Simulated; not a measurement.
# I2Sb2Se4Mn2, PBE +U: a self-consistent calculation at fixed positions

Program: an electronic-structure code (development build), plane waves with its own PAW datasets. The cell is strained, with displaced atoms. It was generated, and needn't be a real material.

## Input

Lengths are in Å, energies in eV and positions fractional. Keys for the starting density, mixing and convergence are left out.

```yaml
crystal:
  lattice:
    - [-0.112396, 4.054025, -0.027537]
    - [6.971612, -2.212474, -0.141808]
    - [0.468587, 0.062691, -10.084188]
  atoms:
    - { symbol: I, position: [0.360828, 0.713482, 0.928436] }
    - { symbol: I, position: [0.626534, 0.273493, 0.086706] }
    - { symbol: Sb, position: [0.265047, 0.570633, 0.315625] }
    - { symbol: Sb, position: [0.720377, 0.407321, 0.670069] }
    - { symbol: Se, position: [0.076243, 0.143551, 0.74022] }
    - { symbol: Se, position: [0.939371, 0.863537, 0.26446] }
    - { symbol: Se, position: [0.350767, 0.710014, 0.563992] }
    - { symbol: Se, position: [0.625053, 0.27769, 0.438409] }
    - { symbol: Mn, position: [0.989926, 0.977028, 0.502485] }
    - { symbol: Mn, position: [0.981345, 0.987305, 0.001964] }
  symmetry: { detect: false, time_reversal: true }
kpoints:
  mp_grid: { grid: [5, 3, 2], shift: [0.5, 0.0, 0.0] }
magnetization:
  spin_polarized: true
scf:
  occupations: { method: methfessel_paxton, width: 0.0202 }
  lower_state_search: "off"
hamiltonian:
  pseudopotentials: { kind: paw }
  xc: pbe
  hubbard:
    projectors: all-electron-ortho-atomic
    sites: [{ species: Mn, l: d, u_eff: 3.79 }]
basis:
  ecutwfc: 420
```

## Result

- Free energy: -57670.4961 eV per cell, -5767.0496 eV per atom (its zero depends on the PAW datasets)
- Energy extrapolated to zero smearing: -57670.4961 eV per cell
- Valence electrons: 158
- k-points at the start of the run: 16
- Spin: collinear
- Total spin moment of the cell: about 0.0 μB

Electrons near each atom are the smooth valence density's integral over a sphere (radii in Å: I 1.40, Sb 1.40, Se 1.40, Mn 1.40). The spheres may overlap, only waves up to 11 Å⁻¹ are summed, and the values aren't ionic charges. The spin moments are the program's own, from other spheres that don't overlap.

| Atom | Electrons | Spin moment, μB |
|---|---|---|
| I 1 | 15.11 | 0.02 |
| I 2 | 15.10 | 0.02 |
| Sb 3 | 12.80 | -0.02 |
| Sb 4 | 12.93 | -0.01 |
| Se 5 | 14.99 | 0.00 |
| Se 6 | 14.98 | 0.00 |
| Se 7 | 14.99 | 0.00 |
| Se 8 | 15.01 | 0.00 |
| Mn 9 | 13.77 | -4.43 |
| Mn 10 | 13.71 | 4.53 |

Long-wave Fourier components of the smooth valence density, as its integral over the cell times exp(-iG·r), in electrons:

| h k l | d, Å | Re | Im |
|---|---|---|---|
| 0 0 1 | 10.070 | -14.8 | -1.61 |
| 0 1 0 | 6.893 | 11.1 | 0.59 |
| 0 1 1 | 5.881 | 17.6 | 0.72 |
| 0 1 -1 | 5.512 | 0.43 | 0.78 |
| 0 0 2 | 5.035 | 18.2 | -2.96 |
| 0 1 2 | 4.207 | -1.91 | 5.14 |
| 1 -1 0 | 3.945 | 8.33 | -1.50 |
| 0 1 -2 | 3.938 | 26.2 | 4.05 |
| 1 0 0 | 3.828 | 10.3 | -1.00 |
| 1 -1 -1 | 3.679 | 12.7 | 2.93 |
| 1 -1 1 | 3.667 | -7.31 | 3.57 |
| 1 0 1 | 3.619 | 7.73 | 0.13 |
| 1 0 -1 | 3.539 | -7.12 | -0.30 |
| 0 2 0 | 3.446 | -15.4 | 3.17 |

This state isn't known to be the ground state.
